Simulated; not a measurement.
# Li2O4V2, r2SCAN +U: a self-consistent calculation at fixed positions

Program: an electronic-structure code (development build), plane waves with its own PAW datasets. The cell is a known structure type with other elements put in, at an estimated volume. It was generated, and needn't be a real material.

## Input

Lengths are in Å, energies in eV and positions fractional. Keys for the starting density, mixing and convergence are left out.

```yaml
crystal:
  lattice:
    - [0.0, 5.08964282, 0.0]
    - [2.94144795, -1.27241071, 0.0]
    - [-0.04981434, 1.27241071, -4.85712201]
  atoms:
    - { symbol: Li, position: [0.25, 0.5, 0.5] }
    - { symbol: Li, position: [0.75, 0.5, 0.5] }
    - { symbol: O, position: [0.1667, 0.8895, 0.2227] }
    - { symbol: O, position: [0.6667, 0.8895, 0.2227] }
    - { symbol: O, position: [0.3333, 0.1105, 0.7773] }
    - { symbol: O, position: [0.8333, 0.1105, 0.7773] }
    - { symbol: V, position: [0.0, 0.0, 0.0], spin: 2.0 }
    - { symbol: V, position: [0.5, 0.0, 0.0], spin: -2.0 }
kpoints:
  mp_grid: { grid: [4, 6, 4], shift: [0.5, 0.0, 0.5] }
magnetization:
  spin_polarized: true
scf:
  occupations: { method: fermi_dirac }
hamiltonian:
  pseudopotentials: { kind: paw }
  xc: r2scan
  hubbard:
    projectors: all-electron-ortho-atomic
    sites: [{ species: V, l: d, u_eff: 4.73 }]
basis:
  ecutwfc: 500
```

## Result

- Free energy: -8513.9765 eV per cell, -1064.2471 eV per atom (its zero depends on the PAW datasets)
- Energy extrapolated to zero smearing: -8513.9765 eV per cell
- Valence electrons: 56
- k-points at the start of the run: 48
- Spin: collinear
- Total spin moment of the cell: about 0.0 μB

Electrons near each atom are the smooth valence density's integral over a sphere (radii in Å: Li 1.40, O 0.95, V 1.40). The spheres may overlap, only waves up to 11 Å⁻¹ are summed, and the values aren't ionic charges. The spin moments are the program's own, from other spheres that don't overlap.

| Atom | Electrons | Spin moment, μB |
|---|---|---|
| Li 1 | 3.03 | 0.00 |
| Li 2 | 3.03 | 0.00 |
| O 3 | 6.05 | 0.02 |
| O 4 | 6.05 | -0.02 |
| O 5 | 6.05 | -0.02 |
| O 6 | 6.05 | 0.02 |
| V 7 | 15.30 | 1.17 |
| V 8 | 15.30 | -1.17 |

Long-wave Fourier components of the smooth valence density, as the integral over the cell of the density times exp(-iG·r), in electrons:

| h k l | d, Å | Re | Im |
|---|---|---|---|
| 0 0 1 | 4.857 | 20.2 | 0.00 |
| 0 1 0 | 2.941 | 26.6 | 0.00 |
| 0 1 -1 | 2.527 | 9.75 | 0.00 |
| 0 1 1 | 2.505 | 29.9 | 0.00 |
| 0 0 2 | 2.429 | 2.63 | 0.00 |
| 2 -1 1 | 2.273 | 2.77 | 0.00 |
| 2 0 0 | 2.273 | 2.81 | 0.00 |
| 2 -1 0 | 2.269 | 2.84 | 0.00 |
| 2 0 1 | 2.269 | 2.90 | 0.00 |
| 2 -1 2 | 1.898 | 22.6 | 0.00 |
| 2 0 -1 | 1.898 | 22.7 | 0.00 |
| 2 0 2 | 1.891 | 9.91 | 0.00 |
| 2 -1 -1 | 1.891 | 9.85 | 0.00 |
| 0 1 -2 | 1.882 | -2.91 | 0.00 |

This state isn't known to be the ground state.
